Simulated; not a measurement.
# Ag5Ba2LaS6, r2SCAN: a self-consistent calculation at fixed positions

Program: an electronic-structure code (development build), plane waves with its own PAW datasets. The cell is strained, with displaced atoms. It was generated, and needn't be a real material.

## Input

Lengths are in Å, energies in eV and positions fractional. Keys for the starting density, mixing and convergence are left out.

```yaml
crystal:
  lattice:
    - [0.031932, 4.178651, -0.089365]
    - [6.886937, -2.036815, -0.154242]
    - [1.252858, 0.243212, -10.83711]
  atoms:
    - { symbol: Ag, position: [0.071329, 0.050619, 0.737004] }
    - { symbol: Ag, position: [0.005975, 0.97497, 0.238838] }
    - { symbol: Ag, position: [0.059593, 0.0247, 0.000785] }
    - { symbol: Ba, position: [0.221746, 0.497025, 0.305759] }
    - { symbol: Ba, position: [0.729523, 0.516027, 0.707085] }
    - { symbol: La, position: [0.530877, 0.005995, 0.502884] }
    - { symbol: S, position: [0.134279, 0.280178, 0.901874] }
    - { symbol: S, position: [0.866974, 0.682953, 0.092789] }
    - { symbol: S, position: [0.13597, 0.253193, 0.555793] }
    - { symbol: S, position: [0.848556, 0.766602, 0.446769] }
    - { symbol: Ag, position: [0.429503, 0.703859, 0.955001] }
    - { symbol: Ag, position: [0.702207, 0.341316, 0.035293] }
    - { symbol: S, position: [0.410304, 0.853459, 0.741083] }
    - { symbol: S, position: [0.595813, 0.163065, 0.248542] }
kpoints:
  mp_grid: { grid: [5, 3, 2], shift: [0.0, 0.5, 0.0] }
magnetization:
  spin_polarized: false
scf:
  occupations: { method: gaussian, width: 0.1353 }
  lower_state_search: "off"
hamiltonian:
  pseudopotentials: { kind: paw }
  xc: r2scan
basis:
  ecutwfc: 500
```

## Result

- Free energy: -61662.4498 eV per cell, -4404.4607 eV per atom (its zero depends on the PAW datasets)
- Energy extrapolated to zero smearing: -61662.4498 eV per cell
- Valence electrons: 162
- k-points at the start of the run: 16
- Spin: not polarised

Electrons near each atom are the smooth valence density's integral over a sphere (radii in Å: Ag 1.40, Ba 1.40, La 1.40, S 1.32). The spheres may overlap, only waves up to 11 Å⁻¹ are summed, and the values aren't ionic charges.

| Atom | Electrons |
|---|---|
| Ag 1 | 18.42 |
| Ag 2 | 18.22 |
| Ag 3 | 18.67 |
| Ba 4 | 7.36 |
| Ba 5 | 7.36 |
| La 6 | 8.35 |
| S 7 | 6.02 |
| S 8 | 5.47 |
| S 9 | 5.59 |
| S 10 | 5.52 |
| Ag 11 | 18.10 |
| Ag 12 | 18.16 |
| S 13 | 5.61 |
| S 14 | 5.51 |

Long-wave Fourier components of the smooth valence density, as the integral over the cell of the density times exp(-iG·r), in electrons:

| h k l | d, Å | Re | Im |
|---|---|---|---|
| 0 0 1 | 10.789 | 36.5 | 1.60 |
| 0 1 0 | 6.834 | 32.9 | -3.75 |
| 0 1 1 | 6.187 | -4.04 | 0.10 |
| 0 1 -1 | 5.433 | -3.44 | -1.28 |
| 0 0 2 | 5.395 | 10.8 | -3.39 |
| 0 1 2 | 4.564 | -26.6 | -3.12 |
| 1 0 0 | 4.004 | 22.2 | -3.04 |
| 1 -1 0 | 3.983 | 29.6 | -3.71 |
| 0 1 -2 | 3.967 | -4.54 | 4.04 |
| 1 0 1 | 3.859 | 12.4 | -3.77 |
| 1 -1 -1 | 3.737 | 11.8 | -6.04 |
| 1 -1 1 | 3.735 | -0.47 | 0.80 |
| 1 0 -1 | 3.656 | -8.68 | 7.44 |
| 0 0 3 | 3.596 | 32.3 | 1.36 |

This state isn't known to be the ground state.
